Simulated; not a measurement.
# Mo10Si6, PBE: a self-consistent calculation at fixed positions

Program: an electronic-structure code (development build), plane waves with its own PAW datasets. The cell is a slab in vacuum. It was generated, and needn't be a real material.

## Input

Lengths are in Å, energies in eV and positions fractional. Keys for the starting density, mixing and convergence are left out.

```yaml
crystal:
  lattice:
    - [7.350411, 0.0, 0.0]
    - [-2.514856, -5.41619, 0.0]
    - [0.0, 0.0, 16.752003]
  atoms:
    - { symbol: Mo, position: [0.012685, 0.170397, 0.246929], spin: 2.0 }
    - { symbol: Mo, position: [0.804621, 0.235252, 0.083072], spin: 2.0 }
    - { symbol: Mo, position: [0.8746, 0.762409, 0.136377], spin: 2.0 }
    - { symbol: Mo, position: [0.087084, 0.697992, 0.300999], spin: 2.0 }
    - { symbol: Mo, position: [0.558153, 0.93668, 0.201695], spin: 2.0 }
    - { symbol: Mo, position: [0.34497, 0.006733, 0.039311], spin: 2.0 }
    - { symbol: Mo, position: [0.704896, 0.674572, 0.312533], spin: 2.0 }
    - { symbol: Mo, position: [0.489901, 0.406208, 0.147157], spin: 2.0 }
    - { symbol: Mo, position: [0.395066, 0.1843, 0.304873], spin: 2.0 }
    - { symbol: Mo, position: [0.178762, 0.583288, 0.140619], spin: 2.0 }
    - { symbol: Si, position: [0.572165, 0.784246, 0.059864] }
    - { symbol: Si, position: [0.783123, 0.393884, 0.224688] }
    - { symbol: Si, position: [0.019714, 0.63674, 0.017635] }
    - { symbol: Si, position: [0.239642, 0.991627, 0.182518] }
    - { symbol: Si, position: [0.344714, 0.54253, 0.265734] }
    - { symbol: Si, position: [0.120568, 0.178663, 0.100585] }
kpoints:
  mp_grid: { grid: [3, 4, 1], shift: [0.0, 0.5, 0.0] }
magnetization:
  spin_polarized: true
scf:
  occupations: { method: cold, width: 0.0496 }
hamiltonian:
  pseudopotentials: { kind: paw }
  xc: pbe
basis:
  ecutwfc: 420
```

## Result

- Free energy: -53364.6143 eV per cell, -3335.2884 eV per atom (its zero depends on the PAW datasets)
- Energy extrapolated to zero smearing: -53364.6153 eV per cell
- Valence electrons: 164
- k-points at the start of the run: 6
- Spin: collinear, with every site's spin moment under 0.01 μB

Electrons near each atom are the smooth valence density's integral over a sphere (radii in Å: Mo 1.40, Si 1.40). The spheres may overlap, only waves up to 11 Å⁻¹ are summed, and the values aren't ionic charges.

| Atom | Electrons |
|---|---|
| Mo 1 | 12.64 |
| Mo 2 | 12.68 |
| Mo 3 | 12.87 |
| Mo 4 | 12.60 |
| Mo 5 | 12.80 |
| Mo 6 | 12.67 |
| Mo 7 | 12.52 |
| Mo 8 | 12.88 |
| Mo 9 | 12.69 |
| Mo 10 | 13.08 |
| Si 11 | 3.54 |
| Si 12 | 3.98 |
| Si 13 | 3.51 |
| Si 14 | 4.58 |
| Si 15 | 4.09 |
| Si 16 | 4.22 |

Long-wave Fourier components of the smooth valence density, as its integral over the cell times exp(-iG·r), in electrons:

| h k l | d, Å | Re | Im |
|---|---|---|---|
| 0 0 1 | 16.752 | 53.6 | -123 |
| 0 0 2 | 8.376 | -44.9 | -47.2 |
| 1 0 0 | 6.667 | -1.14 | -4.23 |
| 1 0 1 | 6.194 | -2.26 | -1.38 |
| 1 0 -1 | 6.194 | 0.84 | -1.58 |
| 0 0 3 | 5.584 | -2.29 | 0.43 |
| 1 -1 0 | 5.483 | -4.05 | -14.8 |
| 0 1 0 | 5.416 | 3.53 | 5.24 |
| 1 0 2 | 5.216 | 1.19 | -0.34 |
| 1 0 -2 | 5.216 | -4.21 | -0.47 |
| 1 -1 1 | 5.211 | -21.2 | -4.11 |
| 1 -1 -1 | 5.211 | -5.86 | 3.65 |
| 0 1 1 | 5.154 | 10.9 | -2.12 |
| 0 1 -1 | 5.154 | 0.91 | -4.39 |

This state isn't known to be the ground state.
